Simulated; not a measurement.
# La8Sn20Si, r2SCAN: a self-consistent calculation at fixed positions

Program: an electronic-structure code (development build), plane waves with its own PAW datasets. The cell is a crystal's, with a point defect. It was generated, and needn't be a real material.

## Input

Lengths are in Å, energies in eV and positions fractional. Keys for the starting density, mixing and convergence are left out.

```yaml
crystal:
  lattice:
    - [9.188591, -0.049134, -0.032443]
    - [2.39231, -17.843571, 0.02692]
    - [0.016457, 0.009175, -4.687073]
  atoms:
    - { symbol: La, position: [0.216032, 0.13209, 0.034692] }
    - { symbol: La, position: [0.716216, 0.131581, 0.016384] }
    - { symbol: La, position: [0.285623, 0.859965, 0.999166] }
    - { symbol: La, position: [0.804026, 0.858572, 0.973278] }
    - { symbol: La, position: [0.144478, 0.405112, 0.009746] }
    - { symbol: La, position: [0.63619, 0.406954, 0.97647] }
    - { symbol: La, position: [0.361197, 0.590498, 0.033882] }
    - { symbol: La, position: [0.845054, 0.586358, 0.980092] }
    - { symbol: Sn, position: [0.033369, 0.995245, 0.019354] }
    - { symbol: Sn, position: [0.511775, 0.00626, 0.974639] }
    - { symbol: Sn, position: [0.242382, 0.991584, 0.496569] }
    - { symbol: Sn, position: [0.751649, 0.004414, 0.486857] }
    - { symbol: Sn, position: [0.080484, 0.736134, 0.000523] }
    - { symbol: Sn, position: [0.561934, 0.72519, 0.991253] }
    - { symbol: Sn, position: [0.432116, 0.262552, 0.012239] }
    - { symbol: Sn, position: [0.948552, 0.276216, 0.980356] }
    - { symbol: Sn, position: [0.191879, 0.274969, 0.52069] }
    - { symbol: Sn, position: [0.676717, 0.278579, 0.521359] }
    - { symbol: Sn, position: [0.324553, 0.723827, 0.492039] }
    - { symbol: Sn, position: [0.810213, 0.732132, 0.520276] }
    - { symbol: Sn, position: [0.034555, 0.864938, 0.491384] }
    - { symbol: Sn, position: [0.541817, 0.852603, 0.484153] }
    - { symbol: Sn, position: [0.461146, 0.142105, 0.473162] }
    - { symbol: Sn, position: [0.974293, 0.158366, 0.550154] }
    - { symbol: Sn, position: [0.123198, 0.551582, 0.523686] }
    - { symbol: Sn, position: [0.627878, 0.550762, 0.491341] }
    - { symbol: Sn, position: [0.391063, 0.440591, 0.444504] }
    - { symbol: Sn, position: [0.880752, 0.444243, 0.486061] }
    - { symbol: Si, position: [0.534886, 0.720647, 0.516786] }
kpoints:
  mp_grid: { grid: [2, 1, 4], shift: [0.0, 0.0, 0.0] }
magnetization:
  spin_polarized: false
scf:
  occupations: { method: fermi_dirac, width: 0.0285 }
  lower_state_search: "off"
hamiltonian:
  pseudopotentials: { kind: paw }
  xc: r2scan
basis:
  ecutwfc: 500
```

## Result

- Free energy: -171537.1051 eV per cell, -5915.0726 eV per atom (its zero depends on the PAW datasets)
- Energy extrapolated to zero smearing: -171537.0870 eV per cell
- Valence electrons: 372
- k-points at the start of the run: 6
- Spin: not polarised

Electrons near each atom are the smooth valence density's integral over a sphere (radii in Å: La 1.40, Sn 1.40, Si 1.40). The spheres may overlap, only waves up to 11 Å⁻¹ are summed, and the values aren't ionic charges.

| Atom | Electrons |
|---|---|
| La 1 | 8.31 |
| La 2 | 8.27 |
| La 3 | 8.33 |
| La 4 | 8.30 |
| La 5 | 8.23 |
| La 6 | 8.24 |
| La 7 | 8.23 |
| La 8 | 8.20 |
| Sn 9 | 12.31 |
| Sn 10 | 12.23 |
| Sn 11 | 12.27 |
| Sn 12 | 12.22 |
| Sn 13 | 12.26 |
| Sn 14 | 12.69 |
| Sn 15 | 12.27 |
| Sn 16 | 12.27 |
| Sn 17 | 12.27 |
| Sn 18 | 12.22 |
| Sn 19 | 12.84 |
| Sn 20 | 12.35 |
| Sn 21 | 12.31 |
| Sn 22 | 12.42 |
| Sn 23 | 12.29 |
| Sn 24 | 12.30 |
| Sn 25 | 12.29 |
| Sn 26 | 12.40 |
| Sn 27 | 12.33 |
| Sn 28 | 12.33 |
| Si 29 | 4.82 |

Long-wave Fourier components of the smooth valence density, as the integral over the cell of the density times exp(-iG·r), in electrons:

| h k l | d, Å | Re | Im |
|---|---|---|---|
| 0 1 0 | 17.830 | 12.9 | 2.31 |
| 1 0 0 | 9.100 | -5.25 | -3.22 |
| 0 2 0 | 8.915 | -13.8 | 3.36 |
| 1 1 0 | 8.601 | 1.29 | -7.80 |
| 1 -1 0 | 7.687 | 5.23 | -0.50 |
| 1 2 0 | 6.860 | 4.67 | 9.49 |
| 1 -2 0 | 5.969 | 3.65 | -6.79 |
| 0 3 0 | 5.944 | -3.85 | -2.78 |
| 1 3 0 | 5.324 | 0.65 | 7.96 |
| 1 -3 0 | 4.688 | -7.66 | -12.0 |
| 0 0 1 | 4.687 | -33.2 | -0.53 |
| 2 1 0 | 4.563 | 15.7 | -8.52 |
| 2 0 0 | 4.550 | 13.1 | -10.0 |
| 0 1 -1 | 4.537 | 10.3 | -2.53 |

This state isn't known to be the ground state.
